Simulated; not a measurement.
# Si8Sc4, r2SCAN: a self-consistent calculation at fixed positions

Program: an electronic-structure code (development build), plane waves with its own PAW datasets. The cell is a known structure type with other elements put in, at an estimated volume. It was generated, and needn't be a real material.

## Input

Lengths are in Å, energies in eV and positions fractional. Keys for the starting density, mixing and convergence are left out.

```yaml
crystal:
  lattice:
    - [5.305155, 0.0, 0.0]
    - [-2.652577, 4.594399, 0.0]
    - [0.0, 0.0, 8.647674]
  atoms:
    - { symbol: Si, position: [0.0, 0.0, 0.0] }
    - { symbol: Si, position: [0.0, 0.0, 0.5] }
    - { symbol: Sc, position: [0.3333, 0.6667, 0.063] }
    - { symbol: Sc, position: [0.6666, 0.3333, 0.563] }
    - { symbol: Sc, position: [0.3333, 0.6667, 0.437] }
    - { symbol: Sc, position: [0.6667, 0.3334, 0.937] }
    - { symbol: Si, position: [0.833, 0.666, 0.25] }
    - { symbol: Si, position: [0.167, 0.833, 0.75] }
    - { symbol: Si, position: [0.334, 0.167, 0.25] }
    - { symbol: Si, position: [0.167, 0.334, 0.75] }
    - { symbol: Si, position: [0.833, 0.167, 0.25] }
    - { symbol: Si, position: [0.666, 0.833, 0.75] }
kpoints:
  mp_grid: { grid: [4, 4, 2], shift: [0.0, 0.0, 0.0] }
magnetization:
  spin_polarized: false
scf:
  occupations: { method: fermi_dirac, width: 0.0265 }
  lower_state_search: "off"
hamiltonian:
  pseudopotentials: { kind: paw }
  xc: r2scan
basis:
  ecutwfc: 500
```

## Result

- Free energy: -13676.7155 eV per cell, -1139.7263 eV per atom (its zero depends on the PAW datasets)
- Energy extrapolated to zero smearing: -13676.7019 eV per cell
- Valence electrons: 76
- k-points at the start of the run: 14
- Spin: not polarised

Electrons near each atom are the smooth valence density's integral over a sphere (radii in Å: Si 1.40, Sc 1.40). The spheres may overlap, only waves up to 11 Å⁻¹ are summed, and the values aren't ionic charges.

| Atom | Electrons |
|---|---|
| Si 1 | 3.33 |
| Si 2 | 3.33 |
| Sc 3 | 9.46 |
| Sc 4 | 9.46 |
| Sc 5 | 9.46 |
| Sc 6 | 9.46 |
| Si 7 | 3.36 |
| Si 8 | 3.36 |
| Si 9 | 3.36 |
| Si 10 | 3.36 |
| Si 11 | 3.36 |
| Si 12 | 3.36 |

Long-wave Fourier components of the smooth valence density, as its integral over the cell times exp(-iG·r), in electrons:

| h k l | d, Å | Re | Im |
|---|---|---|---|
| 0 1 0 | 4.594 | -9.73 | 0.00 |
| 1 0 0 | 4.594 | -9.73 | 0.00 |
| 1 -1 0 | 4.594 | -9.74 | -0.01 |
| 0 0 2 | 4.324 | 14.0 | 0.00 |
| 0 1 1 | 4.057 | 6.92 | 0.00 |
| 0 1 -1 | 4.057 | -6.93 | 0.00 |
| 1 0 1 | 4.057 | -6.92 | 0.00 |
| 1 0 -1 | 4.057 | 6.93 | 0.00 |
| 1 -1 1 | 4.057 | 6.93 | 0.00 |
| 1 -1 -1 | 4.057 | -6.93 | 0.00 |
| 0 1 2 | 3.149 | -7.97 | 0.00 |
| 0 1 -2 | 3.149 | -7.97 | 0.00 |
| 1 0 2 | 3.149 | -7.97 | 0.00 |
| 1 0 -2 | 3.149 | -7.97 | 0.00 |

This state isn't known to be the ground state.
